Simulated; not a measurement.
# P12Ag12Ca12, a composed functional: a self-consistent calculation at fixed positions

Program: an electronic-structure code (development build), plane waves with its own PAW datasets. The cell is a slab in vacuum. It was generated, and needn't be a real material.

## Input

Lengths are in Å, energies in eV and positions fractional. Keys for the starting density, mixing and convergence are left out.

```yaml
crystal:
  lattice:
    - [6.752844, 0.0, 0.0]
    - [3.517381, -7.342815, 0.0]
    - [0.0, 0.0, 26.546869]
  atoms:
    - { symbol: P, position: [0.307356, 0.416685, 0.032237] }
    - { symbol: P, position: [0.147886, 0.750271, 0.162711] }
    - { symbol: P, position: [0.988782, 0.088921, 0.289231] }
    - { symbol: P, position: [0.843222, 0.418105, 0.417962] }
    - { symbol: P, position: [0.521792, 0.972799, 0.115776] }
    - { symbol: P, position: [0.386464, 0.296621, 0.243412] }
    - { symbol: P, position: [0.214721, 0.639095, 0.37509] }
    - { symbol: P, position: [0.071233, 0.98214, 0.503245] }
    - { symbol: Ag, position: [0.874428, 0.033286, 0.105766] }
    - { symbol: Ag, position: [0.729895, 0.361763, 0.235451] }
    - { symbol: Ag, position: [0.57643, 0.693647, 0.362076] }
    - { symbol: Ag, position: [0.403882, 0.041282, 0.491863] }
    - { symbol: Ag, position: [0.156925, 0.199207, 0.074213] }
    - { symbol: Ag, position: [0.008769, 0.527356, 0.200705] }
    - { symbol: Ag, position: [0.860067, 0.864048, 0.334117] }
    - { symbol: Ag, position: [0.694271, 0.195736, 0.463835] }
    - { symbol: Ag, position: [0.702072, 0.375794, 0.041262] }
    - { symbol: Ag, position: [0.524546, 0.709099, 0.170387] }
    - { symbol: Ag, position: [0.393206, 0.029678, 0.301501] }
    - { symbol: Ag, position: [0.238471, 0.364246, 0.428223] }
    - { symbol: Ca, position: [0.899269, 0.638883, 0.089781] }
    - { symbol: Ca, position: [0.744673, 0.976901, 0.217554] }
    - { symbol: Ca, position: [0.589079, 0.313519, 0.343858] }
    - { symbol: Ca, position: [0.446057, 0.635473, 0.472779] }
    - { symbol: Ca, position: [0.567947, 0.041351, 0.008571] }
    - { symbol: Ca, position: [0.413224, 0.367647, 0.138408] }
    - { symbol: Ca, position: [0.26996, 0.695519, 0.270882] }
    - { symbol: Ca, position: [0.113388, 0.040676, 0.394602] }
    - { symbol: Ca, position: [0.338086, 0.745207, 0.061854] }
    - { symbol: Ca, position: [0.181273, 0.087183, 0.18901] }
    - { symbol: Ca, position: [0.043256, 0.41702, 0.324974] }
    - { symbol: Ca, position: [0.864559, 0.751202, 0.446992] }
    - { symbol: P, position: [0.998307, 0.029281, 0.009755] }
    - { symbol: P, position: [0.827114, 0.365219, 0.13741] }
    - { symbol: P, position: [0.67975, 0.702253, 0.268955] }
    - { symbol: P, position: [0.512395, 0.03357, 0.398608] }
kpoints:
  mp_grid: { grid: [3, 3, 1], shift: [0.0, 0.5, 0.0] }
magnetization:
  spin_polarized: false
scf:
  occupations: { method: fermi_dirac }
  lower_state_search: "off"
hamiltonian:
  pseudopotentials: { kind: paw }
  xc: { exchange: r2scan, correlation: pbe }
basis:
  ecutwfc: 500
```

## Result

- Free energy: -122236.5028 eV per cell, -3395.4584 eV per atom (its zero depends on the PAW datasets)
- Energy extrapolated to zero smearing: -122236.4195 eV per cell
- Valence electrons: 408
- k-points at the start of the run: 5
- Spin: not polarised

Electrons near each atom are the smooth valence density's integral over a sphere (radii in Å: P 1.39, Ag 1.40, Ca 1.40). The spheres may overlap, only waves up to 11 Å⁻¹ are summed, and the values aren't ionic charges.

| Atom | Electrons |
|---|---|
| P 1 | 4.50 |
| P 2 | 4.73 |
| P 3 | 4.69 |
| P 4 | 4.65 |
| P 5 | 4.65 |
| P 6 | 4.65 |
| P 7 | 4.70 |
| P 8 | 4.38 |
| Ag 9 | 18.16 |
| Ag 10 | 18.18 |
| Ag 11 | 18.20 |
| Ag 12 | 18.08 |
| Ag 13 | 18.18 |
| Ag 14 | 18.17 |
| Ag 15 | 18.20 |
| Ag 16 | 18.06 |
| Ag 17 | 18.08 |
| Ag 18 | 18.23 |
| Ag 19 | 18.20 |
| Ag 20 | 18.19 |
| Ca 21 | 8.50 |
| Ca 22 | 8.54 |
| Ca 23 | 8.51 |
| Ca 24 | 8.38 |
| Ca 25 | 8.39 |
| Ca 26 | 8.56 |
| Ca 27 | 8.53 |
| Ca 28 | 8.57 |
| Ca 29 | 8.49 |
| Ca 30 | 8.54 |
| Ca 31 | 8.54 |
| Ca 32 | 8.48 |
| P 33 | 4.36 |
| P 34 | 4.64 |
| P 35 | 4.61 |
| P 36 | 4.65 |

Long-wave Fourier components of the smooth valence density, as its integral over the cell times exp(-iG·r), in electrons:

| h k l | d, Å | Re | Im |
|---|---|---|---|
| 0 0 1 | 26.547 | -13.2 | -250 |
| 0 0 2 | 13.273 | 13.2 | -0.43 |
| 0 0 3 | 8.849 | -12.4 | -82.8 |
| 0 1 0 | 7.343 | 18.0 | -24.6 |
| 0 1 1 | 7.077 | -13.2 | -6.76 |
| 0 1 -1 | 7.077 | -16.1 | -13.1 |
| 0 0 4 | 6.637 | 7.89 | -3.64 |
| 0 1 2 | 6.425 | 12.4 | -29.5 |
| 0 1 -2 | 6.425 | 34.8 | -43.6 |
| 1 1 0 | 6.179 | -8.14 | -16.8 |
| 1 0 0 | 6.090 | -21.4 | 18.0 |
| 1 1 1 | 6.019 | 9.60 | -6.03 |
| 1 1 -1 | 6.019 | 39.2 | -24.7 |
| 1 0 1 | 5.936 | 39.8 | 15.7 |

This state isn't known to be the ground state.
